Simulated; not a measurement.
# Cu2Sc2O4, r2SCAN +U: a self-consistent calculation at fixed positions

Program: an electronic-structure code (development build), plane waves with its own PAW datasets. The cell matches entry 4000168 of the Crystallography Open Database, at 0.966 times its volume per atom.

## Input

Lengths are in Å, energies in eV and positions fractional. Keys for the starting density, mixing and convergence are left out.

```yaml
crystal:
  lattice:
    - [3.20975736, 0.0, 0.0]
    - [-1.60487868, 2.77973369, 0.0]
    - [0.0, 0.0, 11.30413437]
  atoms:
    - { symbol: Cu, position: [0.3333, 0.6667, 0.25] }
    - { symbol: Cu, position: [0.6666, 0.3333, 0.75] }
    - { symbol: Sc, position: [0.0, 0.0, 0.0] }
    - { symbol: Sc, position: [0.0, 0.0, 0.5] }
    - { symbol: O, position: [0.3333, 0.6667, 0.09] }
    - { symbol: O, position: [0.6666, 0.3333, 0.59] }
    - { symbol: O, position: [0.3333, 0.6667, 0.41] }
    - { symbol: O, position: [0.6667, 0.3334, 0.91] }
kpoints:
  mp_grid: { grid: [6, 6, 2], shift: [0.0, 0.0, 0.5] }
magnetization:
  spin_polarized: false
scf:
  occupations: { method: gaussian, width: 0.0197 }
hamiltonian:
  pseudopotentials: { kind: paw }
  xc: r2scan
  hubbard:
    projectors: all-electron-ortho-atomic
    sites: [{ species: Cu, l: d, u_eff: 5.44 }]
basis:
  ecutwfc: 500
```

## Result

- Free energy: -19826.9047 eV per cell, -2478.3631 eV per atom (its zero depends on the PAW datasets)
- Energy extrapolated to zero smearing: -19826.9047 eV per cell
- Valence electrons: 84
- k-points at the start of the run: 36
- Spin: not polarised

Electrons near each atom are the smooth valence density's integral over a sphere (radii in Å: Cu 1.40, Sc 1.40, O 0.95). The spheres may overlap, only waves up to 11 Å⁻¹ are summed, and the values aren't ionic charges.

| Atom | Electrons |
|---|---|
| Cu 1 | 19.16 |
| Cu 2 | 19.16 |
| Sc 3 | 9.96 |
| Sc 4 | 9.97 |
| O 5 | 5.83 |
| O 6 | 5.83 |
| O 7 | 5.83 |
| O 8 | 5.83 |

Eigenvalues of the Hubbard occupation matrices (for one spin):

- Cu 1 3d: 0.89 1.00 1.00 1.00 1.00
- Cu 2 3d: 0.89 1.00 1.00 1.00 1.00

Long-wave Fourier components of the smooth valence density, as its integral over the cell times exp(-iG·r), in electrons:

| h k l | d, Å | Re | Im |
|---|---|---|---|
| 0 0 2 | 5.652 | -7.32 | 0.00 |
| 0 0 4 | 2.826 | 29.4 | 0.00 |
| 0 1 0 | 2.780 | -11.0 | 0.00 |
| 1 0 0 | 2.780 | -11.0 | -0.01 |
| 1 -1 0 | 2.780 | -11.0 | -0.01 |
| 0 1 1 | 2.699 | 31.8 | 0.00 |
| 0 1 -1 | 2.699 | -31.8 | 0.00 |
| 1 0 1 | 2.699 | -31.8 | -0.01 |
| 1 0 -1 | 2.699 | 31.8 | 0.01 |
| 1 -1 1 | 2.699 | 31.8 | 0.01 |
| 1 -1 -1 | 2.699 | -31.8 | -0.01 |
| 0 1 2 | 2.494 | 20.5 | 0.00 |
| 0 1 -2 | 2.494 | 20.5 | 0.00 |
| 1 0 2 | 2.494 | 20.5 | 0.01 |

This state isn't known to be the ground state.
